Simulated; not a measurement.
# Ba4Co4S8, PBE: a self-consistent calculation at fixed positions

Program: an electronic-structure code (development build), plane waves with its own PAW datasets. The cell is a slab in vacuum. It was generated, and needn't be a real material.

## Input

Lengths are in Å, energies in eV and positions fractional. Keys for the starting density, mixing and convergence are left out.

```yaml
crystal:
  lattice:
    - [9.193239, 0.0, 0.0]
    - [0.017813, 4.672593, 0.0]
    - [0.0, 0.0, 16.777993]
  atoms:
    - { symbol: Ba, position: [0.805715, 0.256156, 0.211326] }
    - { symbol: Ba, position: [0.809875, 0.239995, 0.483838] }
    - { symbol: Ba, position: [0.199203, 0.726334, 0.070504] }
    - { symbol: Ba, position: [0.182789, 0.745925, 0.345053] }
    - { symbol: Co, position: [0.398632, 0.25453, 0.20541] }
    - { symbol: Co, position: [0.402715, 0.25079, 0.481716] }
    - { symbol: Co, position: [0.591299, 0.774098, 0.072653] }
    - { symbol: Co, position: [0.606457, 0.742031, 0.349346] }
    - { symbol: S, position: [0.143521, 0.250186, 0.201087] }
    - { symbol: S, position: [0.153839, 0.235577, 0.484505] }
    - { symbol: S, position: [0.851219, 0.774181, 0.073436] }
    - { symbol: S, position: [0.851679, 0.74614, 0.347383] }
    - { symbol: S, position: [0.482219, 0.74922, 0.207282] }
    - { symbol: S, position: [0.503927, 0.750202, 0.488317] }
    - { symbol: S, position: [0.517344, 0.219929, 0.073068] }
    - { symbol: S, position: [0.494348, 0.239739, 0.344825] }
kpoints:
  mp_grid: { grid: [2, 4, 1], shift: [0.0, 0.0, 0.0] }
magnetization:
  spin_polarized: false
scf:
  occupations: { method: fermi_dirac }
  lower_state_search: "off"
hamiltonian:
  pseudopotentials: { kind: paw }
  xc: pbe
basis:
  ecutwfc: 420
```

## Result

- Free energy: -51531.6213 eV per cell, -3220.7263 eV per atom (its zero depends on the PAW datasets)
- Energy extrapolated to zero smearing: -51531.2990 eV per cell
- Valence electrons: 156
- k-points at the start of the run: 6
- Spin: not polarised

Electrons near each atom are the smooth valence density's integral over a sphere (radii in Å: Ba 1.40, Co 1.39, S 1.32). The spheres may overlap, only waves up to 11 Å⁻¹ are summed, and the values aren't ionic charges.

| Atom | Electrons |
|---|---|
| Ba 1 | 7.34 |
| Ba 2 | 7.32 |
| Ba 3 | 7.31 |
| Ba 4 | 7.33 |
| Co 5 | 16.46 |
| Co 6 | 16.29 |
| Co 7 | 16.40 |
| Co 8 | 16.39 |
| S 9 | 5.31 |
| S 10 | 5.24 |
| S 11 | 5.20 |
| S 12 | 5.35 |
| S 13 | 5.23 |
| S 14 | 5.16 |
| S 15 | 5.25 |
| S 16 | 5.21 |

Long-wave Fourier components of the smooth valence density, as its integral over the cell times exp(-iG·r), in electrons:

| h k l | d, Å | Re | Im |
|---|---|---|---|
| 0 0 1 | 16.778 | -15.3 | -88.6 |
| 1 0 0 | 9.193 | -49.6 | -0.08 |
| 0 0 2 | 8.389 | 14.2 | -5.92 |
| 1 0 1 | 8.062 | 5.11 | 33.4 |
| 1 0 -1 | 8.062 | 2.99 | -22.6 |
| 1 0 2 | 6.197 | -10.9 | 4.48 |
| 1 0 -2 | 6.197 | -1.25 | -1.97 |
| 0 0 3 | 5.593 | -16.6 | -27.9 |
| 1 0 3 | 4.778 | 17.3 | 30.6 |
| 1 0 -3 | 4.778 | -3.83 | 8.70 |
| 0 1 0 | 4.673 | 2.14 | -0.14 |
| 2 0 0 | 4.597 | 13.1 | 0.18 |
| 0 1 1 | 4.501 | 5.54 | 20.8 |
| 0 1 -1 | 4.501 | -1.38 | 21.0 |

This state isn't known to be the ground state.
